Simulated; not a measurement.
# ReN2F6Tl, a composed functional: a self-consistent calculation at fixed positions

Program: an electronic-structure code (development build), plane waves with its own PAW datasets. The cell is a crystal's, with a point defect. It was generated, and needn't be a real material.

## Input

Lengths are in Å, energies in eV and positions fractional. Keys for the starting density, mixing and convergence are left out.

```yaml
crystal:
  lattice:
    - [3.218346, 5.538786, -0.012603]
    - [-3.365559, 5.62378, -0.015069]
    - [0.001919, -0.01243, 5.100831]
  atoms:
    - { symbol: Re, position: [0.993577, 0.013625, 0.010728] }
    - { symbol: "N", position: [0.644171, 0.689362, 0.693942] }
    - { symbol: "N", position: [0.312434, 0.327432, 0.318605] }
    - { symbol: F, position: [0.323467, 0.83357, 0.241704] }
    - { symbol: F, position: [0.853897, 0.315036, 0.241507] }
    - { symbol: F, position: [0.861421, 0.834408, 0.231923] }
    - { symbol: F, position: [0.150422, 0.15082, 0.74957] }
    - { symbol: F, position: [0.158726, 0.705975, 0.750097] }
    - { symbol: F, position: [0.676969, 0.146387, 0.762784] }
    - { symbol: Tl, position: [0.457692, 0.506239, 0.969867] }
kpoints:
  mp_grid: { grid: [3, 3, 4], shift: [0.0, 0.5, 0.0] }
magnetization:
  spin_polarized: false
scf:
  occupations: { method: fermi_dirac }
  lower_state_search: "off"
hamiltonian:
  pseudopotentials: { kind: paw }
  xc: { exchange: { slater: 0.65, rpw86: 0.35 }, correlation: pbe }
basis:
  ecutwfc: 420
```

## Result

- Free energy: -27386.1227 eV per cell, -2738.6123 eV per atom (its zero depends on the PAW datasets)
- Energy extrapolated to zero smearing: -27385.7339 eV per cell
- Valence electrons: 80
- k-points at the start of the run: 19
- Spin: not polarised

Electrons near each atom are the smooth valence density's integral over a sphere (radii in Å: Re 1.40, N 1.02, F 0.96, Tl 1.40). The spheres may overlap, only waves up to 11 Å⁻¹ are summed, and the values aren't ionic charges.

| Atom | Electrons |
|---|---|
| Re 1 | 13.05 |
| N 2 | 4.03 |
| N 3 | 4.03 |
| F 4 | 6.56 |
| F 5 | 6.55 |
| F 6 | 6.53 |
| F 7 | 6.52 |
| F 8 | 6.63 |
| F 9 | 6.56 |
| Tl 10 | 11.24 |

Long-wave Fourier components of the smooth valence density, as its integral over the cell times exp(-iG·r), in electrons:

| h k l | d, Å | Re | Im |
|---|---|---|---|
| 0 1 0 | 5.735 | 7.88 | 0.66 |
| 1 0 0 | 5.606 | 7.27 | -3.42 |
| 1 1 0 | 5.580 | 26.7 | 0.92 |
| 0 0 1 | 5.101 | 19.9 | 1.26 |
| 0 1 -1 | 3.817 | 0.88 | -0.05 |
| 0 1 1 | 3.806 | 5.46 | -0.22 |
| 1 0 -1 | 3.776 | 0.27 | 3.28 |
| 1 1 -1 | 3.774 | 23.0 | 0.12 |
| 1 0 1 | 3.769 | 6.22 | -4.08 |
| 1 1 1 | 3.756 | 16.1 | 3.62 |
| 1 -1 0 | 3.291 | 11.4 | 4.07 |
| 1 2 0 | 3.275 | -2.65 | 0.32 |
| 2 1 0 | 3.203 | -2.24 | -4.05 |
| 0 2 0 | 2.868 | -6.22 | -1.20 |

This state isn't known to be the ground state.
